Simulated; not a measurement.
# Si2La2Ru2, a composed functional: a self-consistent calculation at fixed positions

Program: an electronic-structure code (development build), plane waves with its own PAW datasets. The cell is strained, with displaced atoms. It was generated, and needn't be a real material.

## Input

Lengths are in Å, energies in eV and positions fractional. Keys for the starting density, mixing and convergence are left out.

```yaml
crystal:
  lattice:
    - [4.229647, -0.003117, -0.016767]
    - [-0.003117, 4.193629, -0.004734]
    - [-0.028182, -0.007957, 7.170411]
  atoms:
    - { symbol: Si, position: [0.186567, 0.269532, 0.169913] }
    - { symbol: Si, position: [0.741022, 0.72808, 0.874646] }
    - { symbol: La, position: [0.285097, 0.196607, 0.666422] }
    - { symbol: La, position: [0.779145, 0.819258, 0.281131] }
    - { symbol: Ru, position: [0.772339, 0.315052, 0.010431] }
    - { symbol: Ru, position: [0.292263, 0.790623, 0.010615] }
kpoints:
  mp_grid: { grid: [3, 3, 2], shift: [0, 0, 0] }
magnetization:
  spin_polarized: false
scf:
  occupations: { method: gaussian, width: 0.0188 }
hamiltonian:
  pseudopotentials: { kind: paw }
  xc: { preset: r2scan0, exx: 0.323 }
basis:
  ecutwfc: 500
```

## Result

The hybrid ran on the mesh above. Its free energy and density were then corrected to a 4×4×3 mesh, by adding the change that an r2SCAN run showed between the two meshes.

- Free energy: -25586.6285 eV per cell, -4264.4381 eV per atom (its zero depends on the PAW datasets)
- Valence electrons: 62
- k-points at the start of the run: 10
- Spin: not polarised

Electrons near each atom are the smooth valence density's integral over a sphere (radii in Å: Si 1.40, La 1.40, Ru 1.40). The spheres may overlap, only waves up to 11 Å⁻¹ are summed, and the values aren't ionic charges.

| Atom | Electrons |
|---|---|
| Si 1 | 4.21 |
| Si 2 | 4.64 |
| La 3 | 8.14 |
| La 4 | 8.43 |
| Ru 5 | 15.97 |
| Ru 6 | 15.72 |

Long-wave Fourier components of the smooth valence density, as its integral over the cell times exp(-iG·r), in electrons:

| h k l | d, Å | Re | Im |
|---|---|---|---|
| 0 0 1 | 7.170 | 26.9 | -3.55 |
| 1 0 0 | 4.229 | -0.96 | 0.63 |
| 0 1 0 | 4.194 | 2.34 | 0.44 |
| 1 0 -1 | 3.656 | -7.77 | 4.88 |
| 1 0 1 | 3.631 | 6.15 | -0.27 |
| 0 1 -1 | 3.623 | -9.52 | 3.04 |
| 0 1 1 | 3.616 | 3.12 | 1.90 |
| 0 0 2 | 3.585 | 13.6 | -5.19 |
| 1 -1 0 | 2.980 | -9.80 | -3.05 |
| 1 1 0 | 2.976 | 7.38 | -8.79 |
| 1 -1 -1 | 2.756 | -21.5 | -1.79 |
| 1 1 -1 | 2.755 | 15.2 | -8.60 |
| 1 -1 1 | 2.748 | -16.1 | -1.06 |
| 1 0 -2 | 2.745 | 3.85 | -1.44 |

This state isn't known to be the ground state.
